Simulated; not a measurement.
# Ag2Ti2, PBE: a self-consistent calculation at fixed positions

Program: an electronic-structure code (development build), plane waves with its own PAW datasets. The cell is a slab in vacuum. It was generated, and needn't be a real material.

## Input

Lengths are in Å, energies in eV and positions fractional. Keys for the starting density, mixing and convergence are left out.

```yaml
crystal:
  lattice:
    - [2.938813, 0.0, 0.0]
    - [0.006972, 4.167738, 0.0]
    - [0.0, 0.0, 13.626972]
  atoms:
    - { symbol: Ag, position: [0.017886, 0.99102, 0.049672] }
    - { symbol: Ag, position: [0.004949, 0.987866, 0.273655] }
    - { symbol: Ti, position: [0.509808, 0.492096, 0.16239] }
    - { symbol: Ti, position: [0.491371, 0.486278, 0.379115] }
kpoints:
  mp_grid: { grid: [6, 4, 1], shift: [0.0, 0.0, 0.0] }
magnetization:
  spin_polarized: false
scf:
  occupations: { method: fermi_dirac }
  lower_state_search: "off"
hamiltonian:
  pseudopotentials: { kind: paw }
  xc: pbe
basis:
  ecutwfc: 420
```

## Result

- Free energy: -20177.5694 eV per cell, -5044.3924 eV per atom (its zero depends on the PAW datasets)
- Energy extrapolated to zero smearing: -20177.4350 eV per cell
- Valence electrons: 62
- k-points at the start of the run: 14
- Spin: not polarised

Electrons near each atom are the smooth valence density's integral over a sphere (radii in Å: Ag 1.40, Ti 1.40). The spheres may overlap, only waves up to 11 Å⁻¹ are summed, and the values aren't ionic charges.

| Atom | Electrons |
|---|---|
| Ag 1 | 17.99 |
| Ag 2 | 18.16 |
| Ti 3 | 10.63 |
| Ti 4 | 10.58 |

Long-wave Fourier components of the smooth valence density, as its integral over the cell times exp(-iG·r), in electrons:

| h k l | d, Å | Re | Im |
|---|---|---|---|
| 0 0 1 | 13.627 | 12.6 | -42.0 |
| 0 0 2 | 6.814 | -6.94 | -3.89 |
| 0 0 3 | 4.542 | 13.0 | -6.22 |
| 0 1 0 | 4.168 | 12.4 | 0.80 |
| 0 1 1 | 3.986 | 14.0 | -4.82 |
| 0 1 -1 | 3.986 | 13.1 | 6.70 |
| 0 1 2 | 3.555 | 1.92 | -5.24 |
| 0 1 -2 | 3.555 | 0.93 | 4.80 |
| 0 0 4 | 3.407 | 2.98 | -13.6 |
| 0 1 3 | 3.071 | 14.7 | 8.01 |
| 0 1 -3 | 3.071 | 16.3 | -6.44 |
| 1 0 0 | 2.939 | 10.8 | -1.72 |
| 1 0 1 | 2.873 | 10.3 | -5.95 |
| 1 0 -1 | 2.873 | 11.7 | 4.43 |

This state isn't known to be the ground state.
